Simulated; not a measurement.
# Ga4Nb2, PBE: a self-consistent calculation at fixed positions

Program: an electronic-structure code (development build), plane waves with its own PAW datasets. The cell is a known structure type with other elements put in, then strained and with its atoms displaced. It was generated, and needn't be a real material.

## Input

Lengths are in Å, energies in eV and positions fractional. Keys for the starting density, mixing and convergence are left out.

```yaml
crystal:
  lattice:
    - [-0.015201, 3.324994, -0.04357]
    - [4.651025, -1.683924, -0.005366]
    - [-0.825742, 1.752961, -6.528468]
  atoms:
    - { symbol: Ga, position: [0.209827, 0.285818, 0.961801] }
    - { symbol: Ga, position: [0.817181, 0.713124, 0.027416] }
    - { symbol: Nb, position: [0.841546, 0.398152, 0.721888] }
    - { symbol: Nb, position: [0.138252, 0.652637, 0.30894] }
    - { symbol: Ga, position: [0.612033, 0.788493, 0.582978] }
    - { symbol: Ga, position: [0.42882, 0.222435, 0.404808] }
kpoints:
  mp_grid: { grid: [6, 4, 3], shift: [0.0, 0.5, 0.5] }
magnetization:
  spin_polarized: false
scf:
  occupations: { method: fermi_dirac }
  lower_state_search: "off"
hamiltonian:
  pseudopotentials: { kind: paw }
  xc: pbe
basis:
  ecutwfc: 420
```

## Result

- Free energy: -24232.2932 eV per cell, -4038.7155 eV per atom (its zero depends on the PAW datasets)
- Energy extrapolated to zero smearing: -24232.2041 eV per cell
- Valence electrons: 78
- k-points at the start of the run: 36
- Spin: not polarised

Electrons near each atom are the smooth valence density's integral over a sphere (radii in Å: Ga 1.40, Nb 1.40). The spheres may overlap, only waves up to 11 Å⁻¹ are summed, and the values aren't ionic charges.

| Atom | Electrons |
|---|---|
| Ga 1 | 12.55 |
| Ga 2 | 12.56 |
| Nb 3 | 11.82 |
| Nb 4 | 11.76 |
| Ga 5 | 12.44 |
| Ga 6 | 12.26 |

Long-wave Fourier components of the smooth valence density, as its integral over the cell times exp(-iG·r), in electrons:

| h k l | d, Å | Re | Im |
|---|---|---|---|
| 0 0 1 | 6.510 | -2.90 | 0.61 |
| 0 1 0 | 4.611 | -13.8 | 2.01 |
| 0 1 -1 | 3.993 | -10.5 | 0.31 |
| 0 1 1 | 3.568 | -0.41 | -3.78 |
| 0 0 2 | 3.255 | 13.1 | 4.37 |
| 1 -1 1 | 3.092 | 4.05 | 0.82 |
| 1 0 0 | 3.046 | -0.98 | 2.03 |
| 1 0 1 | 3.025 | 4.22 | -0.72 |
| 1 -1 0 | 3.002 | 8.64 | -5.10 |
| 0 1 -2 | 2.822 | -12.0 | 2.68 |
| 1 -1 2 | 2.623 | 35.0 | -0.23 |
| 1 0 -1 | 2.553 | 24.8 | -1.89 |
| 0 1 2 | 2.522 | 21.0 | 0.07 |
| 1 0 2 | 2.516 | 12.1 | -0.17 |

This state isn't known to be the ground state.
